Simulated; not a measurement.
# CsFe2C2, PBE: a self-consistent calculation at fixed positions

Program: an electronic-structure code (development build), plane waves with its own PAW datasets. The cell is a known structure type with other elements put in, at an estimated volume. It was generated, and needn't be a real material.

## Input

Lengths are in Å, energies in eV and positions fractional. Keys for the starting density, mixing and convergence are left out.

```yaml
crystal:
  lattice:
    - [0.0, 3.78118, 0.0]
    - [3.78118, 0.0, 0.0]
    - [1.89059, 1.89059, -6.558014]
  atoms:
    - { symbol: Cs, position: [0.0, 0.0, 0.0] }
    - { symbol: Fe, position: [0.75, 0.25, 0.5] }
    - { symbol: Fe, position: [0.25, 0.75, 0.5] }
    - { symbol: C, position: [0.3362, 0.3362, 0.3276] }
    - { symbol: C, position: [0.6638, 0.6638, 0.6724] }
kpoints:
  mp_grid: { grid: [5, 5, 3], shift: [0.0, 0.0, 0.0] }
magnetization:
  spin_polarized: false
scf:
  occupations: { method: fermi_dirac }
  lower_state_search: "off"
hamiltonian:
  pseudopotentials: { kind: paw }
  xc: pbe
basis:
  ecutwfc: 420
```

## Result

- Free energy: -15128.7372 eV per cell, -3025.7474 eV per atom (its zero depends on the PAW datasets)
- Energy extrapolated to zero smearing: -15128.5941 eV per cell
- Valence electrons: 49
- k-points at the start of the run: 24
- Spin: not polarised

Electrons near each atom are the smooth valence density's integral over a sphere (radii in Å: Cs 1.40, Fe 1.40, C 1.06). The spheres may overlap, only waves up to 11 Å⁻¹ are summed, and the values aren't ionic charges.

| Atom | Electrons |
|---|---|
| Cs 1 | 6.72 |
| Fe 2 | 15.64 |
| Fe 3 | 15.64 |
| C 4 | 3.41 |
| C 5 | 3.41 |

Long-wave Fourier components of the smooth valence density, as its integral over the cell times exp(-iG·r), in electrons:

| h k l | d, Å | Re | Im |
|---|---|---|---|
| 0 0 1 | 6.558 | -26.0 | 0.00 |
| 0 1 0 | 3.633 | 1.26 | 0.00 |
| 0 1 1 | 3.633 | 1.26 | 0.00 |
| 1 0 0 | 3.633 | 1.26 | 0.00 |
| 1 0 1 | 3.633 | 1.26 | 0.00 |
| 0 0 2 | 3.279 | 24.4 | 0.00 |
| 0 1 2 | 2.860 | 7.01 | 0.00 |
| 0 1 -1 | 2.860 | 7.01 | 0.00 |
| 1 0 2 | 2.860 | 7.01 | 0.00 |
| 1 0 -1 | 2.860 | 7.01 | 0.00 |
| 1 1 1 | 2.674 | -15.0 | 0.00 |
| 1 -1 0 | 2.674 | -15.0 | 0.00 |
| 1 1 0 | 2.476 | 20.2 | 0.00 |
| 1 1 2 | 2.476 | 20.2 | 0.00 |

This state isn't known to be the ground state.
